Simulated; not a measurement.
# Y2Rh6, r2SCAN: a self-consistent calculation at fixed positions

Program: an electronic-structure code (development build), plane waves with its own PAW datasets. The cell is a slab in vacuum. It was generated, and needn't be a real material.

## Input

Lengths are in Å, energies in eV and positions fractional. Keys for the starting density, mixing and convergence are left out.

```yaml
crystal:
  lattice:
    - [5.091369, 0.0, 0.0]
    - [0.230113, -4.710098, 0.0]
    - [0.0, 0.0, 21.08044373]
  atoms:
    - { symbol: "Y", position: [0.680358, 0.991278, 0.46819742] }
    - { symbol: "Y", position: [0.347133, 0.478605, 0.59455925] }
    - { symbol: Rh, position: [0.164689, 0.999994, 0.52982867] }
    - { symbol: Rh, position: [0.161994, 0.004511, 0.40321732] }
    - { symbol: Rh, position: [0.831108, 0.493008, 0.40333282] }
    - { symbol: Rh, position: [0.849146, 0.47467, 0.53007004] }
    - { symbol: Rh, position: [0.341133, 0.496828, 0.46628717] }
    - { symbol: Rh, position: [0.675568, 0.982564, 0.59678268] }
kpoints:
  mp_grid: { grid: [4, 4, 1], shift: [0.5, 0.5, 0.0] }
magnetization:
  spin_polarized: false
scf:
  occupations: { method: fermi_dirac, width: 0.1095 }
  lower_state_search: "off"
hamiltonian:
  pseudopotentials: { kind: paw }
  xc: r2scan
efield:
  axis: 3
  dipole_correction: true
  amplitude: -0.247
basis:
  ecutwfc: 500
```

## Result

- Free energy: -46208.2721 eV per cell, -5776.0340 eV per atom (its zero depends on the PAW datasets)
- Energy extrapolated to zero smearing: -46208.0359 eV per cell
- Valence electrons: 124
- k-points at the start of the run: 8
- Spin: not polarised

Electrons near each atom are the smooth valence density's integral over a sphere (radii in Å: Y 1.40, Rh 1.40). The spheres may overlap, only waves up to 11 Å⁻¹ are summed, and the values aren't ionic charges.

| Atom | Electrons |
|---|---|
| Y 1 | 9.14 |
| Y 2 | 8.96 |
| Rh 3 | 16.27 |
| Rh 4 | 16.05 |
| Rh 5 | 16.07 |
| Rh 6 | 16.28 |
| Rh 7 | 16.19 |
| Rh 8 | 16.14 |

Long-wave Fourier components of the smooth valence density, as its integral over the cell times exp(-iG·r), in electrons:

| h k l | d, Å | Re | Im |
|---|---|---|---|
| 0 0 1 | 21.080 | -111 | -2.91 |
| 0 0 2 | 10.540 | 75.6 | 4.47 |
| 0 0 3 | 7.027 | -33.0 | -3.73 |
| 0 0 4 | 5.270 | -2.25 | 0.67 |
| 1 0 0 | 5.085 | 7.81 | 1.26 |
| 1 0 1 | 4.944 | -11.7 | -9.28 |
| 1 0 -1 | 4.944 | -2.59 | 9.07 |
| 0 1 0 | 4.710 | 0.41 | -2.59 |
| 0 1 1 | 4.597 | 0.27 | 7.64 |
| 0 1 -1 | 4.597 | 1.13 | -2.73 |
| 1 0 2 | 4.580 | 12.8 | 10.3 |
| 1 0 -2 | 4.580 | -2.22 | -15.9 |
| 0 1 2 | 4.300 | -2.91 | -10.8 |
| 0 1 -2 | 4.300 | -4.02 | 6.62 |

This state isn't known to be the ground state.
